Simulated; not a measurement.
# Tl4O4Ca2P4BaSiAg2S4, PBE: a self-consistent calculation at fixed positions

Program: an electronic-structure code (development build), plane waves with its own PAW datasets. The cell is a stack of two films. It was generated, and needn't be a real material.

## Input

Lengths are in Å, energies in eV and positions fractional. Keys for the starting density, mixing and convergence are left out.

```yaml
crystal:
  lattice:
    - [6.074287, 0.023957, 0.022898]
    - [2.778699, -5.353666, 0.037139]
    - [0.081262, -0.106432, 21.492308]
  atoms:
    - { symbol: Tl, position: [0.3614, 0.253438, 0.20166] }
    - { symbol: Tl, position: [0.308927, 0.316229, 0.541078] }
    - { symbol: Tl, position: [0.970052, 0.927157, 0.056953] }
    - { symbol: Tl, position: [0.995009, 0.948984, 0.412018] }
    - { symbol: O, position: [0.359302, 0.291451, 0.105548] }
    - { symbol: O, position: [0.291504, 0.310484, 0.449205] }
    - { symbol: O, position: [0.00165, 0.964684, 0.146451] }
    - { symbol: O, position: [0.925017, 0.98157, 0.484087] }
    - { symbol: Ca, position: [0.634047, 0.631137, 0.300034] }
    - { symbol: Ca, position: [0.631923, 0.631647, 0.652838] }
    - { symbol: P, position: [0.338297, 0.291901, 0.043325] }
    - { symbol: P, position: [0.305517, 0.291572, 0.3885] }
    - { symbol: P, position: [0.95465, 0.95855, 0.213468] }
    - { symbol: P, position: [0.909837, 0.999281, 0.554307] }
    - { symbol: Ba, position: [0.665893, 0.087317, 0.923126] }
    - { symbol: Si, position: [0.365281, 0.830723, 0.787102] }
    - { symbol: Ag, position: [0.958579, 0.45525, 0.846658] }
    - { symbol: Ag, position: [0.730315, 0.23903, 0.72615] }
    - { symbol: S, position: [0.704653, 0.573721, 0.965852] }
    - { symbol: S, position: [0.193441, 0.008799, 0.889622] }
    - { symbol: S, position: [0.710304, 0.828643, 0.779537] }
    - { symbol: S, position: [0.363439, 0.467218, 0.804465] }
kpoints:
  mp_grid: { grid: [4, 4, 1], shift: [0.0, 0.0, 0.0] }
magnetization:
  spin_polarized: false
scf:
  occupations: { method: fermi_dirac }
  lower_state_search: "off"
hamiltonian:
  pseudopotentials: { kind: paw }
  xc: pbe
basis:
  ecutwfc: 420
```

## Result

- Free energy: -80062.9164 eV per cell, -3639.2235 eV per atom (its zero depends on the PAW datasets)
- Energy extrapolated to zero smearing: -80062.6741 eV per cell
- Valence electrons: 192
- k-points at the start of the run: 10
- Spin: not polarised

Electrons near each atom are the smooth valence density's integral over a sphere (radii in Å: Tl 1.40, O 0.95, Ca 1.40, P 1.39, Ba 1.40, Si 1.40, Ag 1.40, S 1.32). The spheres may overlap, only waves up to 11 Å⁻¹ are summed, and the values aren't ionic charges.

| Atom | Electrons |
|---|---|
| Tl 1 | 11.29 |
| Tl 2 | 11.39 |
| Tl 3 | 11.41 |
| Tl 4 | 12.41 |
| O 5 | 6.10 |
| O 6 | 6.21 |
| O 7 | 6.00 |
| O 8 | 6.32 |
| Ca 9 | 8.18 |
| Ca 10 | 8.31 |
| P 11 | 6.44 |
| P 12 | 6.71 |
| P 13 | 5.74 |
| P 14 | 5.53 |
| Ba 15 | 7.38 |
| Si 16 | 3.43 |
| Ag 17 | 17.97 |
| Ag 18 | 17.94 |
| S 19 | 5.05 |
| S 20 | 5.22 |
| S 21 | 5.43 |
| S 22 | 5.30 |

Long-wave Fourier components of the smooth valence density, as its integral over the cell times exp(-iG·r), in electrons:

| h k l | d, Å | Re | Im |
|---|---|---|---|
| 0 0 1 | 21.491 | 8.99 | 18.9 |
| 0 0 2 | 10.745 | -6.41 | 11.6 |
| 0 0 3 | 7.164 | -27.3 | -17.6 |
| 1 0 0 | 5.402 | 13.7 | 11.3 |
| 0 0 4 | 5.373 | 2.48 | 1.54 |
| 0 1 0 | 5.364 | 7.25 | -32.4 |
| 1 0 1 | 5.242 | -24.0 | 4.40 |
| 1 0 -1 | 5.237 | 35.4 | 7.93 |
| 0 1 1 | 5.217 | 5.80 | -18.6 |
| 0 1 -1 | 5.193 | -7.48 | 23.7 |
| 1 1 0 | 5.166 | 6.02 | 23.4 |
| 1 1 1 | 5.037 | 10.7 | -3.76 |
| 1 1 -1 | 5.010 | -24.5 | -5.00 |
| 1 0 2 | 4.831 | 12.8 | -6.61 |

This state isn't known to be the ground state.
